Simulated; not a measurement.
# MnAu2, a composed functional: a self-consistent calculation at fixed positions

Program: an electronic-structure code (development build), plane waves with its own PAW datasets. The cell matches entry 2310083 of the Crystallography Open Database, at 1.022 times its volume per atom.

## Input

Lengths are in Å, energies in eV and positions fractional. Keys for the starting density, mixing and convergence are left out.

```yaml
crystal:
  lattice:
    - [-1.69400716, 1.69400716, 4.32795406]
    - [1.69400716, -1.69400716, 4.32795406]
    - [1.69400716, 1.69400716, -4.32795406]
  atoms:
    - { symbol: Mn, position: [0.0, 0.0, 0.0] }
    - { symbol: Au, position: [0.35, 0.35, 0.0] }
    - { symbol: Au, position: [0.65, 0.65, 0.0] }
kpoints:
  mp_grid: { grid: [6, 6, 7], shift: [0.0, 0.0, 0.5] }
magnetization:
  spin_polarized: false
scf:
  occupations: { method: fermi_dirac }
  lower_state_search: "off"
hamiltonian:
  pseudopotentials: { kind: paw }
  xc: { exchange: r2scan, correlation: pbe }
basis:
  ecutwfc: 500
```

## Result

- Free energy: -30224.6593 eV per cell, -10074.8864 eV per atom (its zero depends on the PAW datasets)
- Energy extrapolated to zero smearing: -30224.5936 eV per cell
- Valence electrons: 53
- k-points at the start of the run: 76
- Spin: not polarised

Electrons near each atom are the smooth valence density's integral over a sphere (radii in Å: Mn 1.40, Au 1.40). The spheres may overlap, only waves up to 11 Å⁻¹ are summed, and the values aren't ionic charges.

| Atom | Electrons |
|---|---|
| Mn 1 | 14.28 |
| Au 2 | 17.94 |
| Au 3 | 17.94 |

Long-wave Fourier components of the smooth valence density, as its integral over the cell times exp(-iG·r), in electrons:

| h k l | d, Å | Re | Im |
|---|---|---|---|
| 1 1 -1 | 4.328 | 3.19 | 0.00 |
| 0 1 0 | 3.155 | -3.71 | 0.00 |
| 0 1 -1 | 3.155 | -3.71 | 0.00 |
| 1 0 0 | 3.155 | -3.71 | 0.00 |
| 1 0 -1 | 3.155 | -3.71 | 0.00 |
| 0 0 1 | 2.396 | 27.2 | 0.00 |
| 1 -1 0 | 2.396 | 27.2 | 0.00 |
| 2 1 -2 | 2.197 | 23.8 | 0.00 |
| 1 2 -2 | 2.197 | 23.8 | 0.00 |
| 1 2 -1 | 2.197 | 23.8 | 0.00 |
| 2 1 -1 | 2.197 | 23.8 | 0.00 |
| 2 2 -2 | 2.164 | -4.96 | 0.00 |
| 0 2 -1 | 2.096 | 3.15 | 0.00 |
| 1 1 0 | 2.096 | 3.14 | 0.00 |

This state isn't known to be the ground state.
